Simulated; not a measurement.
# Fe2S4, r2SCAN: a self-consistent calculation at fixed positions

Program: an electronic-structure code (development build), plane waves with its own PAW datasets. The cell matches entry 9000005 of the Crystallography Open Database, at 0.990 times its volume per atom.

## Input

Lengths are in Å, energies in eV and positions fractional. Keys for the starting density, mixing and convergence are left out.

```yaml
crystal:
  lattice:
    - [3.358443, 0.0, 0.0]
    - [0.0, 4.424774, 0.0]
    - [0.0, 0.0, 5.371516]
  atoms:
    - { symbol: Fe, position: [0.0, 0.0, 0.0] }
    - { symbol: Fe, position: [0.5, 0.5, 0.5] }
    - { symbol: S, position: [0.0, 0.203, 0.375] }
    - { symbol: S, position: [0.5, 0.297, 0.875] }
    - { symbol: S, position: [0.0, 0.797, 0.625] }
    - { symbol: S, position: [0.5, 0.703, 0.125] }
kpoints:
  mp_grid: { grid: [5, 4, 4], shift: [0.5, 0.0, 0.0] }
magnetization:
  spin_polarized: false
scf:
  occupations: { method: cold, width: 0.1046 }
  lower_state_search: "off"
hamiltonian:
  pseudopotentials: { kind: paw }
  xc: r2scan
basis:
  ecutwfc: 500
```

## Result

- Free energy: -12598.1405 eV per cell, -2099.6901 eV per atom (its zero depends on the PAW datasets)
- Energy extrapolated to zero smearing: -12598.1405 eV per cell
- Valence electrons: 56
- k-points at the start of the run: 27
- Spin: not polarised

Electrons near each atom are the smooth valence density's integral over a sphere (radii in Å: Fe 1.40, S 1.32). The spheres may overlap, only waves up to 11 Å⁻¹ are summed, and the values aren't ionic charges.

| Atom | Electrons |
|---|---|
| Fe 1 | 16.67 |
| Fe 2 | 16.67 |
| S 3 | 5.64 |
| S 4 | 5.64 |
| S 5 | 5.64 |
| S 6 | 5.64 |

Long-wave Fourier components of the smooth valence density, as its integral over the cell times exp(-iG·r), in electrons:

| h k l | d, Å | Re | Im |
|---|---|---|---|
| 0 1 1 | 3.415 | 22.1 | 0.00 |
| 0 1 -1 | 3.415 | 22.1 | 0.00 |
| 1 0 1 | 2.848 | 15.7 | 0.00 |
| 1 0 -1 | 2.848 | 15.7 | 0.00 |
| 0 0 2 | 2.686 | 21.5 | 0.00 |
| 1 1 0 | 2.675 | 23.8 | 0.00 |
| 1 -1 0 | 2.675 | 23.8 | 0.00 |
| 1 1 1 | 2.395 | -4.18 | 0.00 |
| 1 1 -1 | 2.395 | 4.18 | 0.00 |
| 1 -1 1 | 2.395 | 4.18 | 0.00 |
| 1 -1 -1 | 2.395 | -4.18 | 0.00 |
| 0 1 2 | 2.296 | 5.36 | 0.00 |
| 0 1 -2 | 2.296 | -5.36 | 0.00 |
| 0 2 0 | 2.212 | 14.2 | 0.00 |

This state isn't known to be the ground state.
